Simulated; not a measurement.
# Mn2Br6Rb2, PBE: a self-consistent calculation at fixed positions

Program: an electronic-structure code (development build), plane waves with its own PAW datasets. The cell is disordered. It was generated, and needn't be a real material.

## Input

Lengths are in Å, energies in eV and positions fractional. Keys for the starting density, mixing and convergence are left out.

```yaml
crystal:
  lattice:
    - [6.872051, -0.356742, 0.961895]
    - [-0.809455, 6.550903, 0.550425]
    - [-0.705611, 1.301644, 7.757717]
  atoms:
    - { symbol: Mn, position: [0.026201, 0.725185, 0.565239] }
    - { symbol: Mn, position: [0.86116, 0.174293, 0.782256] }
    - { symbol: Br, position: [0.449989, 0.104547, 0.34713] }
    - { symbol: Br, position: [0.788752, 0.004957, 0.181413] }
    - { symbol: Br, position: [0.203916, 0.465686, 0.090505] }
    - { symbol: Br, position: [0.707073, 0.428403, 0.457128] }
    - { symbol: Br, position: [0.40451, 0.562385, 0.643156] }
    - { symbol: Br, position: [0.016779, 0.19153, 0.418427] }
    - { symbol: Rb, position: [0.721641, 0.571214, 0.989071] }
    - { symbol: Rb, position: [0.331826, 0.0027, 0.838405] }
kpoints:
  mp_grid: { grid: [3, 3, 3], shift: [0.5, 0.5, 0.0] }
magnetization:
  spin_polarized: false
scf:
  occupations: { method: fermi_dirac }
  lower_state_search: "off"
hamiltonian:
  pseudopotentials: { kind: paw }
  xc: pbe
basis:
  ecutwfc: 420
```

## Result

- Free energy: -31026.4992 eV per cell, -3102.6499 eV per atom (its zero depends on the PAW datasets)
- Energy extrapolated to zero smearing: -31026.0031 eV per cell
- Valence electrons: 90
- k-points at the start of the run: 14
- Spin: not polarised

Electrons near each atom are the smooth valence density's integral over a sphere (radii in Å: Mn 1.40, Br 1.40, Rb 1.40). The spheres may overlap, only waves up to 11 Å⁻¹ are summed, and the values aren't ionic charges.

| Atom | Electrons |
|---|---|
| Mn 1 | 13.64 |
| Mn 2 | 13.71 |
| Br 3 | 5.96 |
| Br 4 | 5.96 |
| Br 5 | 6.01 |
| Br 6 | 5.93 |
| Br 7 | 5.97 |
| Br 8 | 5.90 |
| Rb 9 | 7.45 |
| Rb 10 | 7.44 |

Long-wave Fourier components of the smooth valence density, as its integral over the cell times exp(-iG·r), in electrons:

| h k l | d, Å | Re | Im |
|---|---|---|---|
| 0 0 1 | 7.609 | -9.03 | 12.4 |
| 1 0 0 | 6.834 | 14.2 | 8.84 |
| 0 1 0 | 6.304 | 0.91 | -6.23 |
| 0 1 1 | 5.646 | -0.20 | -3.95 |
| 1 0 1 | 5.311 | -9.07 | 10.7 |
| 1 -1 0 | 5.103 | -6.25 | -1.32 |
| 1 0 -1 | 4.885 | -7.81 | -3.46 |
| 1 -1 -1 | 4.572 | 4.04 | 17.8 |
| 0 1 -1 | 4.323 | 2.85 | -7.07 |
| 1 1 0 | 4.274 | 10.7 | 2.02 |
| 1 1 1 | 4.162 | -0.23 | 5.58 |
| 1 -1 1 | 3.968 | 2.69 | 5.78 |
| 0 0 2 | 3.804 | 2.47 | -0.13 |
| 0 1 2 | 3.724 | -0.86 | 30.0 |

This state isn't known to be the ground state.
